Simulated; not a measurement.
# RbLuO2, PBE: a self-consistent calculation at fixed positions

Program: an electronic-structure code (development build), plane waves with its own PAW datasets. The cell matches entry 1528053 of the Crystallography Open Database, at 1.004 times its volume per atom.

## Input

Lengths are in Å, energies in eV and positions fractional. Keys for the starting density, mixing and convergence are left out.

```yaml
crystal:
  lattice:
    - [3.404637, 0.0, 0.0]
    - [-1.702319, 2.948506, 0.0]
    - [0.0, -1.965667, 6.392036]
  atoms:
    - { symbol: Rb, position: [0.0, 0.0, 0.0] }
    - { symbol: Lu, position: [0.5, 1.0, 0.5] }
    - { symbol: O, position: [0.223, 0.446, 0.669] }
    - { symbol: O, position: [0.777, 0.554, 0.331] }
kpoints:
  mp_grid: { grid: [6, 6, 3], shift: [0.0, 0.5, 0.0] }
magnetization:
  spin_polarized: false
scf:
  occupations: { method: fermi_dirac }
  lower_state_search: "off"
hamiltonian:
  pseudopotentials: { kind: paw }
  xc: pbe
basis:
  ecutwfc: 420
```

## Result

- Free energy: -19140.2436 eV per cell, -4785.0609 eV per atom (its zero depends on the PAW datasets)
- Energy extrapolated to zero smearing: -19140.2436 eV per cell
- Valence electrons: 46
- k-points at the start of the run: 33
- Spin: not polarised

Electrons near each atom are the smooth valence density's integral over a sphere (radii in Å: Rb 1.40, Lu 1.40, O 0.95). The spheres may overlap, only waves up to 11 Å⁻¹ are summed, and the values aren't ionic charges.

| Atom | Electrons |
|---|---|
| Rb 1 | 7.54 |
| Lu 2 | 23.16 |
| O 3 | 5.70 |
| O 4 | 5.70 |

Long-wave Fourier components of the smooth valence density, as its integral over the cell times exp(-iG·r), in electrons:

| h k l | d, Å | Re | Im |
|---|---|---|---|
| 0 0 1 | 6.392 | -20.9 | 0.00 |
| 0 0 2 | 3.196 | 17.3 | 0.00 |
| 0 1 -1 | 2.914 | -11.4 | 0.00 |
| 1 0 0 | 2.914 | -11.4 | 0.00 |
| 1 -1 0 | 2.914 | -11.4 | 0.00 |
| 0 1 0 | 2.818 | 12.1 | 0.00 |
| 1 0 -1 | 2.818 | 12.1 | 0.00 |
| 1 -1 1 | 2.818 | 12.1 | 0.00 |
| 0 1 -2 | 2.511 | 24.8 | 0.00 |
| 1 0 1 | 2.511 | 24.8 | 0.00 |
| 1 -1 -1 | 2.511 | 24.8 | 0.00 |
| 0 1 1 | 2.337 | -6.30 | 0.00 |
| 1 0 -2 | 2.337 | -6.30 | 0.00 |
| 1 -1 2 | 2.337 | -6.30 | 0.00 |

This state isn't known to be the ground state.
